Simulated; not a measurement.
# Ni4Pr4Sn4, PBE: a self-consistent calculation at fixed positions

Program: an electronic-structure code (development build), plane waves with its own PAW datasets. The cell is a known structure type with other elements put in, at an estimated volume. It was generated, and needn't be a real material.

## Input

Lengths are in Å, energies in eV and positions fractional. Keys for the starting density, mixing and convergence are left out.

```yaml
crystal:
  lattice:
    - [7.43599, 0.0, 0.0]
    - [0.0, 4.538889, 0.0]
    - [0.0, 0.0, 7.47355]
  atoms:
    - { symbol: Ni, position: [0.8139, 0.25, 0.6097] }
    - { symbol: Ni, position: [0.6861, 0.75, 0.1097] }
    - { symbol: Ni, position: [0.3139, 0.25, 0.8903] }
    - { symbol: Ni, position: [0.1861, 0.75, 0.3903] }
    - { symbol: Pr, position: [0.0115, 0.25, 0.1922] }
    - { symbol: Pr, position: [0.4885, 0.75, 0.6922] }
    - { symbol: Pr, position: [0.5115, 0.25, 0.3078] }
    - { symbol: Pr, position: [0.9885, 0.75, 0.8078] }
    - { symbol: Sn, position: [0.1959, 0.25, 0.5691] }
    - { symbol: Sn, position: [0.3041, 0.75, 0.0691] }
    - { symbol: Sn, position: [0.6959, 0.25, 0.9309] }
    - { symbol: Sn, position: [0.8041, 0.75, 0.4309] }
kpoints:
  mp_grid: { grid: [3, 4, 3], shift: [0.0, 0.0, 0.5] }
magnetization:
  spin_polarized: false
scf:
  occupations: { method: fermi_dirac }
  lower_state_search: "off"
hamiltonian:
  pseudopotentials: { kind: paw }
  xc: pbe
basis:
  ecutwfc: 420
```

## Result

- Free energy: -75198.9360 eV per cell, -6266.5780 eV per atom (its zero depends on the PAW datasets)
- Energy extrapolated to zero smearing: -75198.1254 eV per cell
- Valence electrons: 180
- k-points at the start of the run: 12
- Spin: not polarised

Electrons near each atom are the smooth valence density's integral over a sphere (radii in Å: Ni 1.38, Pr 1.40, Sn 1.40). The spheres may overlap, only waves up to 11 Å⁻¹ are summed, and the values aren't ionic charges.

| Atom | Electrons |
|---|---|
| Ni 1 | 17.62 |
| Ni 2 | 17.62 |
| Ni 3 | 17.62 |
| Ni 4 | 17.62 |
| Pr 5 | 10.46 |
| Pr 6 | 10.46 |
| Pr 7 | 10.46 |
| Pr 8 | 10.46 |
| Sn 9 | 12.52 |
| Sn 10 | 12.52 |
| Sn 11 | 12.52 |
| Sn 12 | 12.52 |

Long-wave Fourier components of the smooth valence density, as its integral over the cell times exp(-iG·r), in electrons:

| h k l | d, Å | Re | Im |
|---|---|---|---|
| 1 0 1 | 5.271 | -20.1 | 0.00 |
| 1 0 -1 | 5.271 | -20.1 | 0.00 |
| 0 1 1 | 3.880 | 26.9 | 0.00 |
| 0 1 -1 | 3.880 | -26.9 | 0.00 |
| 0 0 2 | 3.737 | 14.4 | 0.00 |
| 2 0 0 | 3.718 | -42.8 | 0.00 |
| 1 1 1 | 3.439 | -10.6 | 0.00 |
| 1 1 -1 | 3.439 | -10.6 | 0.00 |
| 1 -1 1 | 3.439 | 10.6 | 0.00 |
| 1 -1 -1 | 3.439 | 10.6 | 0.00 |
| 1 0 2 | 3.339 | 24.9 | 0.00 |
| 1 0 -2 | 3.339 | -24.9 | 0.00 |
| 2 0 1 | 3.329 | -20.2 | 0.00 |
| 2 0 -1 | 3.329 | 20.2 | 0.00 |

This state isn't known to be the ground state.
